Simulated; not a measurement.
# TlMnF4, a composed functional: a self-consistent calculation at fixed positions

Program: an electronic-structure code (development build), plane waves with its own PAW datasets. The cell is a known structure type with other elements put in, at an estimated volume. It was generated, and needn't be a real material.

## Input

Lengths are in Å, energies in eV and positions fractional. Keys for the starting density, mixing and convergence are left out.

```yaml
crystal:
  lattice:
    - [3.628442, 0.0, 0.0]
    - [0.0, 3.628442, 0.0]
    - [0.0, 0.0, 6.402542]
  atoms:
    - { symbol: Tl, position: [0.0, 0.0, 0.0] }
    - { symbol: Mn, position: [0.5, 0.5, 0.5], spin: 4.5 }
    - { symbol: F, position: [0.5, 0.0, 0.5] }
    - { symbol: F, position: [0.0, 0.5, 0.5] }
    - { symbol: F, position: [0.5, 0.5, 0.215] }
    - { symbol: F, position: [0.5, 0.5, 0.785] }
kpoints:
  mp_grid: { grid: [3, 3, 2], shift: [0, 0, 0] }
magnetization:
  spin_polarized: true
scf:
  occupations: { method: fermi_dirac }
hamiltonian:
  pseudopotentials: { kind: paw }
  xc:
    exchange: pbe
    correlation: pbe
    exx: { coeff: 0.234, omega: 0.25 }
basis:
  ecutwfc: 420
```

## Result

The hybrid ran on the mesh above. Its free energy and density were then corrected to a 5×5×3 mesh, by adding the change that a PBE run showed between the two meshes.

- Free energy: -18580.0183 eV per cell, -3096.6697 eV per atom (its zero depends on the PAW datasets)
- Valence electrons: 56
- k-points at the start of the run: 6
- Spin: collinear
- Total spin moment of the cell: about 4.3 μB

Electrons near each atom are the smooth valence density's integral over a sphere (radii in Å: Tl 1.40, Mn 1.40, F 0.96). The spheres may overlap, only waves up to 11 Å⁻¹ are summed, and the values aren't ionic charges. The spin moments are the program's own, from other spheres that don't overlap.

| Atom | Electrons | Spin moment, μB |
|---|---|---|
| Tl 1 | 11.10 | 0.01 |
| Mn 2 | 16.42 | 3.28 |
| F 3 | 6.87 | 0.03 |
| F 4 | 6.87 | 0.03 |
| F 5 | 6.78 | 0.04 |
| F 6 | 6.78 | 0.04 |

Long-wave Fourier components of the smooth valence density, as the integral over the cell of the density times exp(-iG·r), in electrons:

| h k l | d, Å | Re | Im |
|---|---|---|---|
| 0 0 1 | 6.402 | -12.8 | 0.00 |
| 0 1 0 | 3.628 | -15.0 | 0.00 |
| 1 0 0 | 3.628 | -15.0 | 0.00 |
| 0 0 2 | 3.201 | 18.9 | 0.00 |
| 0 1 1 | 3.157 | 15.3 | 0.00 |
| 0 1 -1 | 3.157 | 15.3 | 0.00 |
| 1 0 1 | 3.157 | 15.3 | 0.00 |
| 1 0 -1 | 3.157 | 15.3 | 0.00 |
| 1 1 0 | 2.566 | 15.0 | 0.00 |
| 1 -1 0 | 2.566 | 15.0 | 0.00 |
| 0 1 2 | 2.401 | 5.18 | 0.00 |
| 0 1 -2 | 2.401 | 5.18 | 0.00 |
| 1 0 2 | 2.401 | 5.18 | 0.00 |
| 1 0 -2 | 2.401 | 5.18 | 0.00 |

A later search on this cell and these settings reached a state 13 meV per atom lower, so the state above isn't the ground state. The atoms' spin moments are those before the correction to the finer mesh.
